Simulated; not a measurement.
# Ca2As4In2K4, r2SCAN: a self-consistent calculation at fixed positions

Program: an electronic-structure code (development build), plane waves with its own PAW datasets. The cell is a known structure type with other elements put in, at an estimated volume. It was generated, and needn't be a real material.

## Input

Lengths are in Å, energies in eV and positions fractional. Keys for the starting density, mixing and convergence are left out.

```yaml
crystal:
  lattice:
    - [0.0, 0.0, 6.953245]
    - [6.940944, 0.0, 0.0]
    - [3.470472, 7.835971, -3.476623]
  atoms:
    - { symbol: Ca, position: [0.25, 0.0, 0.0] }
    - { symbol: Ca, position: [0.75, 0.0, 0.0] }
    - { symbol: As, position: [0.60102, 0.61508, 0.20204] }
    - { symbol: As, position: [0.39898, 0.38492, 0.79796] }
    - { symbol: As, position: [0.89898, 0.81712, 0.79796] }
    - { symbol: As, position: [0.10102, 0.18288, 0.20204] }
    - { symbol: In, position: [0.75, 0.5, 0.0] }
    - { symbol: In, position: [0.25, 0.5, 0.0] }
    - { symbol: K, position: [0.8239, 0.41513, 0.6478] }
    - { symbol: K, position: [0.1761, 0.58487, 0.3522] }
    - { symbol: K, position: [0.6761, 0.06293, 0.3522] }
    - { symbol: K, position: [0.3239, 0.93707, 0.6478] }
kpoints:
  mp_grid: { grid: [3, 3, 3], shift: [0.0, 0.0, 0.5] }
magnetization:
  spin_polarized: false
scf:
  occupations: { method: fermi_dirac }
  lower_state_search: "off"
hamiltonian:
  pseudopotentials: { kind: paw }
  xc: r2scan
basis:
  ecutwfc: 500
```

## Result

- Free energy: -40503.2166 eV per cell, -3375.2681 eV per atom (its zero depends on the PAW datasets)
- Energy extrapolated to zero smearing: -40503.1509 eV per cell
- Valence electrons: 142
- k-points at the start of the run: 8
- Spin: not polarised

Electrons near each atom are the smooth valence density's integral over a sphere (radii in Å: Ca 1.40, As 1.40, In 1.40, K 1.40). The spheres may overlap, only waves up to 11 Å⁻¹ are summed, and the values aren't ionic charges.

| Atom | Electrons |
|---|---|
| Ca 1 | 8.45 |
| Ca 2 | 8.45 |
| As 3 | 14.03 |
| As 4 | 14.03 |
| As 5 | 14.03 |
| As 6 | 14.03 |
| In 7 | 11.47 |
| In 8 | 11.47 |
| K 9 | 7.83 |
| K 10 | 7.83 |
| K 11 | 7.83 |
| K 12 | 7.83 |

Long-wave Fourier components of the smooth valence density, as its integral over the cell times exp(-iG·r), in electrons:

| h k l | d, Å | Re | Im |
|---|---|---|---|
| 0 0 1 | 7.836 | 39.0 | 0.00 |
| 0 1 0 | 6.346 | -14.1 | 0.00 |
| 0 1 1 | 6.346 | -14.1 | 0.00 |
| 0 1 2 | 4.174 | -3.29 | 0.00 |
| 0 1 -1 | 4.174 | -3.29 | 0.00 |
| 1 1 1 | 4.162 | -25.1 | 0.00 |
| 1 -1 0 | 4.162 | 25.1 | 0.00 |
| 1 1 -1 | 4.162 | 25.1 | 0.00 |
| 1 -1 -2 | 4.162 | -25.1 | 0.00 |
| 0 0 2 | 3.918 | -14.1 | 0.00 |
| 2 0 -1 | 3.477 | 37.4 | 0.00 |
| 0 2 1 | 3.470 | -33.4 | 0.00 |
| 2 0 0 | 3.178 | -27.8 | 0.00 |
| 2 0 -2 | 3.178 | -27.8 | 0.00 |

This state isn't known to be the ground state.
